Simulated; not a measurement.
# RbHgF3, r2SCAN: a self-consistent calculation at fixed positions

Program: an electronic-structure code (development build), plane waves with its own PAW datasets. The cell is a slab in vacuum. It was generated, and needn't be a real material.

## Input

Lengths are in Å, energies in eV and positions fractional. Keys for the starting density, mixing and convergence are left out.

```yaml
crystal:
  lattice:
    - [4.62692, 0.0, 0.0]
    - [0.089216, -4.565896, 0.0]
    - [0.0, 0.0, 19.41897703]
  atoms:
    - { symbol: Rb, position: [0.037172, 0.026091, 0.44087481] }
    - { symbol: Hg, position: [0.514285, 0.494193, 0.56228384] }
    - { symbol: F, position: [0.517267, 0.495752, 0.43771616] }
    - { symbol: F, position: [0.481259, 0.992031, 0.55248753] }
    - { symbol: F, position: [0.995998, 0.502286, 0.54779317] }
kpoints:
  mp_grid: { grid: [4, 4, 1], shift: [0.0, 0.5, 0.0] }
magnetization:
  spin_polarized: false
scf:
  occupations: { method: fermi_dirac }
  lower_state_search: "off"
hamiltonian:
  pseudopotentials: { kind: paw }
  xc: r2scan
efield:
  axis: 3
  dipole_correction: true
  amplitude: 0.082
basis:
  ecutwfc: 500
```

## Result

- Free energy: -19535.9987 eV per cell, -3907.1997 eV per atom (its zero depends on the PAW datasets)
- Energy extrapolated to zero smearing: -19535.9987 eV per cell
- Valence electrons: 50
- k-points at the start of the run: 8
- Spin: not polarised

Electrons near each atom are the smooth valence density's integral over a sphere (radii in Å: Rb 1.40, Hg 1.40, F 0.96). The spheres may overlap, only waves up to 11 Å⁻¹ are summed, and the values aren't ionic charges.

| Atom | Electrons |
|---|---|
| Rb 1 | 7.43 |
| Hg 2 | 18.26 |
| F 3 | 6.65 |
| F 4 | 6.66 |
| F 5 | 6.66 |

Long-wave Fourier components of the smooth valence density, as its integral over the cell times exp(-iG·r), in electrons:

| h k l | d, Å | Re | Im |
|---|---|---|---|
| 0 0 1 | 19.419 | -46.2 | 5.99 |
| 0 0 2 | 9.710 | 35.6 | -11.0 |
| 0 0 3 | 6.473 | -20.7 | 14.4 |
| 0 0 4 | 4.855 | 4.61 | -15.6 |
| 1 0 0 | 4.626 | -16.3 | 0.11 |
| 0 1 0 | 4.566 | -16.3 | -1.33 |
| 1 0 1 | 4.500 | 14.3 | -5.83 |
| 1 0 -1 | 4.500 | 15.4 | 5.66 |
| 0 1 1 | 4.445 | 14.7 | -4.19 |
| 0 1 -1 | 4.445 | 15.3 | 6.61 |
| 1 0 2 | 4.176 | -9.86 | 10.2 |
| 1 0 -2 | 4.176 | -11.9 | -10.2 |
| 0 1 2 | 4.132 | -10.7 | 8.77 |
| 0 1 -2 | 4.132 | -11.9 | -10.5 |

This state isn't known to be the ground state.
